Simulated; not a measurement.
# Cu2Br2, revPBE with spin-orbit coupling: a self-consistent calculation at fixed positions

Program: an electronic-structure code (development build), plane waves with its own PAW datasets. The cell is a known structure type with other elements put in, at an estimated volume. It was generated, and needn't be a real material.

## Input

Lengths are in Å, energies in eV and positions fractional. Keys for the starting density, mixing and convergence are left out.

```yaml
crystal:
  lattice:
    - [4.015135, 0.0, 0.0]
    - [-2.007568, 3.47721, 0.0]
    - [0.0, 0.0, 6.592626]
  atoms:
    - { symbol: Cu, position: [0.33333, 0.66667, 0.0] }
    - { symbol: Cu, position: [0.66666, 0.33333, 0.5] }
    - { symbol: Br, position: [0.33333, 0.66667, 0.385] }
    - { symbol: Br, position: [0.66666, 0.33333, 0.885] }
kpoints:
  mp_grid: { grid: [5, 5, 3], shift: [0.0, 0.0, 0.0] }
magnetization:
  noncollinear: true
  spin_orbit: true
scf:
  occupations: { method: methfessel_paxton, width: 0.023 }
hamiltonian:
  pseudopotentials: { kind: paw_fr }
  xc: revpbe
basis:
  ecutwfc: 420
```

## Result

- Free energy: -18835.4304 eV per cell, -4708.8576 eV per atom (its zero depends on the PAW datasets)
- Energy extrapolated to zero smearing: -18835.4304 eV per cell
- Valence electrons: 52
- k-points at the start of the run: 10
- Spin: spinor wavefunctions, with every site's spin moment under 0.01 μB

Electrons near each atom are the smooth valence density's integral over a sphere (radii in Å: Cu 1.40, Br 1.40). The spheres may overlap, only waves up to 11 Å⁻¹ are summed, and the values aren't ionic charges.

| Atom | Electrons |
|---|---|
| Cu 1 | 18.42 |
| Cu 2 | 18.42 |
| Br 3 | 6.23 |
| Br 4 | 6.23 |

Long-wave Fourier components of the smooth valence density, as its integral over the cell times exp(-iG·r), in electrons:

| h k l | d, Å | Re | Im |
|---|---|---|---|
| 1 0 0 | 3.477 | -19.1 | 0.00 |
| 1 -1 0 | 3.477 | -19.1 | 0.00 |
| 0 1 0 | 3.477 | -19.1 | 0.00 |
| 0 0 2 | 3.296 | 31.2 | 6.59 |
| 1 0 1 | 3.076 | -3.39 | -21.7 |
| 1 0 -1 | 3.076 | 3.39 | -21.7 |
| 0 1 1 | 3.076 | 3.39 | 21.7 |
| 0 1 -1 | 3.076 | -3.39 | 21.7 |
| 1 -1 1 | 3.076 | 3.39 | 21.7 |
| 1 -1 -1 | 3.076 | -3.39 | 21.7 |
| 1 0 2 | 2.392 | -13.2 | -1.62 |
| 1 0 -2 | 2.392 | -13.2 | 1.62 |
| 0 1 2 | 2.392 | -13.2 | -1.62 |
| 0 1 -2 | 2.392 | -13.2 | 1.62 |

This state isn't known to be the ground state.
